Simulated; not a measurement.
# NaCrS2, PBE: a self-consistent calculation at fixed positions

Program: an electronic-structure code (development build), plane waves with its own PAW datasets. The cell is strained, with displaced atoms. It was generated, and needn't be a real material.

## Input

Lengths are in Å, energies in eV and positions fractional. Keys for the starting density, mixing and convergence are left out.

```yaml
crystal:
  lattice:
    - [1.648444, 3.087511, 0.007929]
    - [-1.879886, 3.221134, 0.085067]
    - [-0.063859, -2.004732, 6.397285]
  atoms:
    - { symbol: Na, position: [0.484354, 0.533876, 0.474589] }
    - { symbol: Cr, position: [0.950926, 0.042705, 0.990449] }
    - { symbol: S, position: [0.239085, 0.285703, 0.802895] }
    - { symbol: S, position: [0.739345, 0.725253, 0.226231] }
kpoints:
  mp_grid: { grid: [6, 6, 3], shift: [0.0, 0.5, 0.5] }
magnetization:
  spin_polarized: false
scf:
  occupations: { method: fermi_dirac }
  lower_state_search: "off"
hamiltonian:
  pseudopotentials: { kind: paw }
  xc: pbe
basis:
  ecutwfc: 420
```

## Result

- Free energy: -6670.3900 eV per cell, -1667.5975 eV per atom (its zero depends on the PAW datasets)
- Energy extrapolated to zero smearing: -6670.2844 eV per cell
- Valence electrons: 35
- k-points at the start of the run: 54
- Spin: not polarised

Electrons near each atom are the smooth valence density's integral over a sphere (radii in Å: Na 1.40, Cr 1.40, S 1.32). The spheres may overlap, only waves up to 11 Å⁻¹ are summed, and the values aren't ionic charges.

| Atom | Electrons |
|---|---|
| Na 1 | 8.44 |
| Cr 2 | 13.29 |
| S 3 | 5.43 |
| S 4 | 5.36 |

Long-wave Fourier components of the smooth valence density, as the integral over the cell of the density times exp(-iG·r), in electrons:

| h k l | d, Å | Re | Im |
|---|---|---|---|
| 0 0 1 | 6.422 | 6.88 | -0.81 |
| 0 0 2 | 3.211 | 10.9 | 4.30 |
| 0 1 0 | 3.156 | 1.57 | -1.08 |
| 1 1 -1 | 3.092 | 2.77 | 1.59 |
| 1 1 0 | 3.016 | 10.7 | -0.56 |
| 0 1 -1 | 2.968 | 9.74 | -5.78 |
| 1 0 0 | 2.934 | 2.22 | 2.18 |
| 1 0 -1 | 2.865 | 10.6 | 1.08 |
| 0 1 1 | 2.715 | 18.8 | -2.65 |
| 1 1 -2 | 2.602 | 17.7 | -2.50 |
| 1 0 1 | 2.509 | 17.0 | 4.43 |
| 1 1 1 | 2.471 | 0.53 | 0.62 |
| 0 1 -2 | 2.389 | 1.20 | -0.12 |
| 1 0 -2 | 2.383 | 0.49 | 2.44 |

This state isn't known to be the ground state. Spin polarisation was switched off, and a magnetic state may lie much lower.
